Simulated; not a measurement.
# N2C2H3, r2SCAN: a self-consistent calculation at fixed positions

Program: an electronic-structure code (development build), plane waves with its own PAW datasets. The system is an isolated atom, molecule or cluster in a periodic box.

## Input

Lengths are in Å, energies in eV and positions fractional. Keys for the starting density, mixing and convergence are left out.

```yaml
crystal:
  lattice:
    - [10.498194, 0.0, 0.0]
    - [0.0, 11.755558, 0.0]
    - [0.0, 0.0, 11.54311]
  atoms:
    - { symbol: "N", position: [0.499708805, 0.532429346, 0.57138514], spin: 0.0 }
    - { symbol: "N", position: [0.437846675, 0.426219486, 0.537179233], spin: 0.0 }
    - { symbol: C, position: [0.536059496, 0.583693117, 0.469732483], spin: 0.0 }
    - { symbol: C, position: [0.55082389, 0.627340825, 0.378075053], spin: 1.0 }
    - { symbol: H, position: [0.582331406, 0.514532296, 0.621924947], spin: 0.0 }
    - { symbol: H, position: [0.511211056, 0.372659175, 0.518142106], spin: 0.0 }
    - { symbol: H, position: [0.417668594, 0.388948521, 0.618755708], spin: 0.0 }
kpoints:
  mp_grid: { grid: [1, 1, 1], shift: [0.0, 0.0, 0.0] }
magnetization:
  spin_polarized: true
scf:
  occupations: { method: gaussian, width: 0.0106 }
hamiltonian:
  pseudopotentials: { kind: paw }
  xc: r2scan
basis:
  ecutwfc: 500
```

## Result

- Free energy: -1313.9470 eV per cell, -187.7067 eV per atom (its zero depends on the PAW datasets)
- Energy extrapolated to zero smearing: -1313.9470 eV per cell
- Valence electrons: 21
- k-points at the start of the run: 1
- Spin: collinear
- Total spin moment of the cell: about 1.0 μB

Electrons near each atom are the smooth valence density's integral over a sphere (radii in Å: N 1.02, C 1.06, H 0.66). The spheres may overlap, only waves up to 11 Å⁻¹ are summed, and the values aren't ionic charges. The spin moments are the program's own, from other spheres that don't overlap.

| Atom | Electrons | Spin moment, μB |
|---|---|---|
| N 1 | 5.46 | 0.07 |
| N 2 | 5.39 | 0.00 |
| C 3 | 4.83 | 0.06 |
| C 4 | 4.16 | 0.13 |
| H 5 | 0.87 | 0.01 |
| H 6 | 0.98 | 0.01 |
| H 7 | 0.91 | 0.00 |

Long-wave Fourier components of the smooth valence density, as its integral over the cell times exp(-iG·r), in electrons:

| h k l | d, Å | Re | Im |
|---|---|---|---|
| 0 1 0 | 11.756 | -17.5 | 2.57 |
| 0 0 1 | 11.543 | -17.9 | 0.85 |
| 1 0 0 | 10.498 | -19.2 | 0.21 |
| 0 1 1 | 8.236 | 17.8 | -3.12 |
| 0 1 -1 | 8.236 | 12.3 | -0.16 |
| 1 1 0 | 7.830 | 13.6 | -2.37 |
| 1 -1 0 | 7.830 | 18.4 | 2.49 |
| 1 0 1 | 7.766 | 17.9 | -0.68 |
| 1 0 -1 | 7.766 | 14.9 | 1.01 |
| 1 1 1 | 6.480 | -15.3 | 3.04 |
| 1 1 -1 | 6.480 | -8.36 | -0.49 |
| 1 -1 1 | 6.480 | -14.5 | -0.83 |
| 1 -1 -1 | 6.480 | -17.2 | -2.94 |
| 0 2 0 | 5.878 | 9.31 | -3.29 |

This state isn't known to be the ground state.
